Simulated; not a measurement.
# Cd2Ca2Sn2, LDA: a self-consistent calculation at fixed positions

Program: an electronic-structure code (development build), plane waves with its own PAW datasets. The cell is a known structure type with other elements put in, then strained and with its atoms displaced. It was generated, and needn't be a real material.

## Input

Lengths are in Å, energies in eV and positions fractional. Keys for the starting density, mixing and convergence are left out.

```yaml
crystal:
  lattice:
    - [2.387578, 4.134037, 0.021113]
    - [-2.397361, 4.139685, 0.019117]
    - [0.003377, 0.039278, 8.115609]
  atoms:
    - { symbol: Cd, position: [0.313246, 0.285888, 0.247626] }
    - { symbol: Cd, position: [0.662117, 0.705656, 0.765628] }
    - { symbol: Ca, position: [0.974124, 0.015355, 0.014225] }
    - { symbol: Ca, position: [0.95579, 0.00885, 0.485413] }
    - { symbol: Sn, position: [0.373351, 0.290875, 0.746077] }
    - { symbol: Sn, position: [0.707354, 0.63499, 0.286604] }
kpoints:
  mp_grid: { grid: [4, 4, 3], shift: [0.5, 0.5, 0.0] }
magnetization:
  spin_polarized: false
scf:
  occupations: { method: fermi_dirac, width: 0.0891 }
  lower_state_search: "off"
hamiltonian:
  pseudopotentials: { kind: paw }
  xc: lda
basis:
  ecutwfc: 420
```

## Result

- Free energy: -31542.2163 eV per cell, -5257.0360 eV per atom (its zero depends on the PAW datasets)
- Energy extrapolated to zero smearing: -31542.1999 eV per cell
- Valence electrons: 88
- k-points at the start of the run: 24
- Spin: not polarised

Electrons near each atom are the smooth valence density's integral over a sphere (radii in Å: Cd 1.40, Ca 1.40, Sn 1.40). The spheres may overlap, only waves up to 11 Å⁻¹ are summed, and the values aren't ionic charges.

| Atom | Electrons |
|---|---|
| Cd 1 | 18.92 |
| Cd 2 | 18.92 |
| Ca 3 | 8.39 |
| Ca 4 | 8.46 |
| Sn 5 | 12.43 |
| Sn 6 | 12.46 |

Long-wave Fourier components of the smooth valence density, as the integral over the cell of the density times exp(-iG·r), in electrons:

| h k l | d, Å | Re | Im |
|---|---|---|---|
| 0 0 1 | 8.115 | -1.13 | -1.36 |
| 0 1 0 | 4.146 | -3.53 | -3.55 |
| 1 0 0 | 4.138 | -10.9 | 4.55 |
| 1 1 0 | 4.137 | -20.9 | -0.24 |
| 0 0 2 | 4.058 | -37.0 | 6.69 |
| 1 1 1 | 3.700 | 4.35 | 0.83 |
| 0 1 1 | 3.699 | -12.1 | 1.34 |
| 1 0 1 | 3.695 | -10.7 | -9.11 |
| 0 1 -1 | 3.686 | 14.1 | -2.28 |
| 1 0 -1 | 3.678 | 10.7 | 5.80 |
| 1 1 -1 | 3.671 | -3.83 | -1.51 |
| 1 1 2 | 2.911 | 43.1 | -0.60 |
| 0 1 2 | 2.906 | 17.9 | -0.89 |
| 1 0 2 | 2.905 | 23.3 | 0.43 |

This state isn't known to be the ground state.
